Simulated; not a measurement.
# O10Sr2CsTa3, r2SCAN: a self-consistent calculation at fixed positions

Program: an electronic-structure code (development build), plane waves with its own PAW datasets. The cell is strained, with displaced atoms. It was generated, and needn't be a real material.

## Input

Lengths are in Å, energies in eV and positions fractional. Keys for the starting density, mixing and convergence are left out.

```yaml
crystal:
  lattice:
    - [4.03294899, 0.0255716, 0.01480838]
    - [0.0255716, 3.91252773, -0.01731377]
    - [0.05900527, -0.06898819, 15.63663729]
  atoms:
    - { symbol: O, position: [0.00017399, 0.50014167, 0.2592951] }
    - { symbol: O, position: [0.49802071, 0.00205988, 0.25796276] }
    - { symbol: O, position: [0.00790306, 0.49687865, 0.74700654] }
    - { symbol: O, position: [0.4907866, 0.00094347, 0.74429058] }
    - { symbol: Sr, position: [0.49897651, 0.5021527, 0.14495821] }
    - { symbol: Sr, position: [0.50789412, 0.5010739, 0.8592115] }
    - { symbol: O, position: [0.00708774, 0.00325161, 0.3932894] }
    - { symbol: O, position: [0.9995809, 0.99146855, 0.60291657] }
    - { symbol: Cs, position: [0.51338693, 0.50066836, 0.49804161] }
    - { symbol: Ta, position: [0.99780705, 0.00258454, 0.2861746] }
    - { symbol: Ta, position: [0.99909421, 0.98860341, 0.71881335] }
    - { symbol: O, position: [0.99688319, 0.98800678, 0.12901369] }
    - { symbol: O, position: [0.99433184, 0.99945014, 0.87084671] }
    - { symbol: O, position: [0.00212083, 0.5047537, 0.99897878] }
    - { symbol: O, position: [0.50553804, 0.01032023, 0.000654] }
    - { symbol: Ta, position: [0.00074044, 0.00257543, 0.00405877] }
kpoints:
  mp_grid: { grid: [5, 5, 2], shift: [0.0, 0.0, 0.5] }
magnetization:
  spin_polarized: false
scf:
  occupations: { method: gaussian, width: 0.0961 }
  lower_state_search: "off"
hamiltonian:
  pseudopotentials: { kind: paw }
  xc: r2scan
basis:
  ecutwfc: 500
```

## Result

- Free energy: -48339.3678 eV per cell, -3021.2105 eV per atom (its zero depends on the PAW datasets)
- Energy extrapolated to zero smearing: -48339.3678 eV per cell
- Valence electrons: 128
- k-points at the start of the run: 25
- Spin: not polarised

Electrons near each atom are the smooth valence density's integral over a sphere (radii in Å: O 0.95, Sr 1.40, Cs 1.40, Ta 1.40). The spheres may overlap, only waves up to 11 Å⁻¹ are summed, and the values aren't ionic charges.

| Atom | Electrons |
|---|---|
| O 1 | 5.82 |
| O 2 | 5.78 |
| O 3 | 5.82 |
| O 4 | 5.78 |
| Sr 5 | 8.01 |
| Sr 6 | 8.01 |
| O 7 | 5.88 |
| O 8 | 5.72 |
| Cs 9 | 6.68 |
| Ta 10 | 12.22 |
| Ta 11 | 11.76 |
| O 12 | 5.75 |
| O 13 | 5.71 |
| O 14 | 5.85 |
| O 15 | 5.80 |
| Ta 16 | 11.83 |

Long-wave Fourier components of the smooth valence density, as the integral over the cell of the density times exp(-iG·r), in electrons:

| h k l | d, Å | Re | Im |
|---|---|---|---|
| 0 0 1 | 15.636 | 20.4 | -0.54 |
| 0 0 2 | 7.818 | -15.1 | 1.07 |
| 0 0 3 | 5.212 | 11.9 | -0.81 |
| 1 0 0 | 4.033 | 29.1 | 0.33 |
| 0 1 0 | 3.912 | 28.7 | 0.67 |
| 1 0 1 | 3.912 | 0.84 | 0.20 |
| 0 0 4 | 3.909 | 23.9 | -2.26 |
| 1 0 -1 | 3.898 | 0.66 | 0.25 |
| 0 1 -1 | 3.803 | 1.16 | -0.02 |
| 0 1 1 | 3.787 | 0.03 | -0.35 |
| 1 0 2 | 3.595 | -5.98 | 1.09 |
| 1 0 -2 | 3.573 | -5.50 | 0.49 |
| 0 1 -2 | 3.511 | -6.59 | -0.07 |
| 0 1 2 | 3.486 | -4.55 | -0.87 |

This state isn't known to be the ground state.
